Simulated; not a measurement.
# Rb2PtCl6, r2SCAN: a self-consistent calculation at fixed positions

Program: an electronic-structure code (development build), plane waves with its own PAW datasets. The cell is strained, with displaced atoms. It was generated, and needn't be a real material.

## Input

Lengths are in Å, energies in eV and positions fractional. Keys for the starting density, mixing and convergence are left out.

```yaml
crystal:
  lattice:
    - [-0.336162, 4.949199, 4.88647]
    - [4.72014, -0.221337, 4.771645]
    - [4.691411, 4.805645, -0.192608]
  atoms:
    - { symbol: Rb, position: [0.228272, 0.2538, 0.261049] }
    - { symbol: Rb, position: [0.72585, 0.732452, 0.729463] }
    - { symbol: Pt, position: [0.964054, 0.00861, 0.01216] }
    - { symbol: Cl, position: [0.765016, 0.249296, 0.241579] }
    - { symbol: Cl, position: [0.22777, 0.772159, 0.233439] }
    - { symbol: Cl, position: [0.235173, 0.757946, 0.792077] }
    - { symbol: Cl, position: [0.730023, 0.23763, 0.774443] }
    - { symbol: Cl, position: [0.248189, 0.231492, 0.75568] }
    - { symbol: Cl, position: [0.76678, 0.748747, 0.249473] }
kpoints:
  mp_grid: { grid: [3, 3, 3], shift: [0.0, 0.5, 0.5] }
magnetization:
  spin_polarized: false
scf:
  occupations: { method: fermi_dirac }
  lower_state_search: "off"
hamiltonian:
  pseudopotentials: { kind: paw }
  xc: r2scan
basis:
  ecutwfc: 500
```

## Result

- Free energy: -25606.4607 eV per cell, -2845.1623 eV per atom (its zero depends on the PAW datasets)
- Energy extrapolated to zero smearing: -25606.4606 eV per cell
- Valence electrons: 78
- k-points at the start of the run: 14
- Spin: not polarised

Electrons near each atom are the smooth valence density's integral over a sphere (radii in Å: Rb 1.40, Pt 1.40, Cl 1.28). The spheres may overlap, only waves up to 11 Å⁻¹ are summed, and the values aren't ionic charges.

| Atom | Electrons |
|---|---|
| Rb 1 | 7.46 |
| Rb 2 | 7.47 |
| Pt 3 | 17.07 |
| Cl 4 | 6.28 |
| Cl 5 | 6.19 |
| Cl 6 | 6.26 |
| Cl 7 | 6.23 |
| Cl 8 | 6.17 |
| Cl 9 | 6.29 |

Long-wave Fourier components of the smooth valence density, as its integral over the cell times exp(-iG·r), in electrons:

| h k l | d, Å | Re | Im |
|---|---|---|---|
| 1 0 0 | 5.919 | 16.8 | 3.31 |
| 0 1 0 | 5.733 | 16.6 | -0.88 |
| 0 0 1 | 5.693 | 17.4 | -1.40 |
| 1 1 1 | 5.400 | 19.6 | 1.75 |
| 1 0 1 | 4.977 | 12.7 | -3.06 |
| 1 1 0 | 4.917 | 12.4 | 0.79 |
| 0 1 1 | 4.857 | 12.7 | -1.55 |
| 1 -1 0 | 3.614 | 13.3 | 1.93 |
| 1 0 -1 | 3.571 | 13.1 | 5.54 |
| 0 1 -1 | 3.532 | 13.7 | 0.48 |
| 2 1 1 | 3.465 | 12.1 | 4.85 |
| 1 1 2 | 3.353 | 12.9 | 3.74 |
| 1 2 1 | 3.350 | 12.6 | 3.95 |
| 2 0 1 | 3.057 | 11.0 | 3.89 |

This state isn't known to be the ground state.
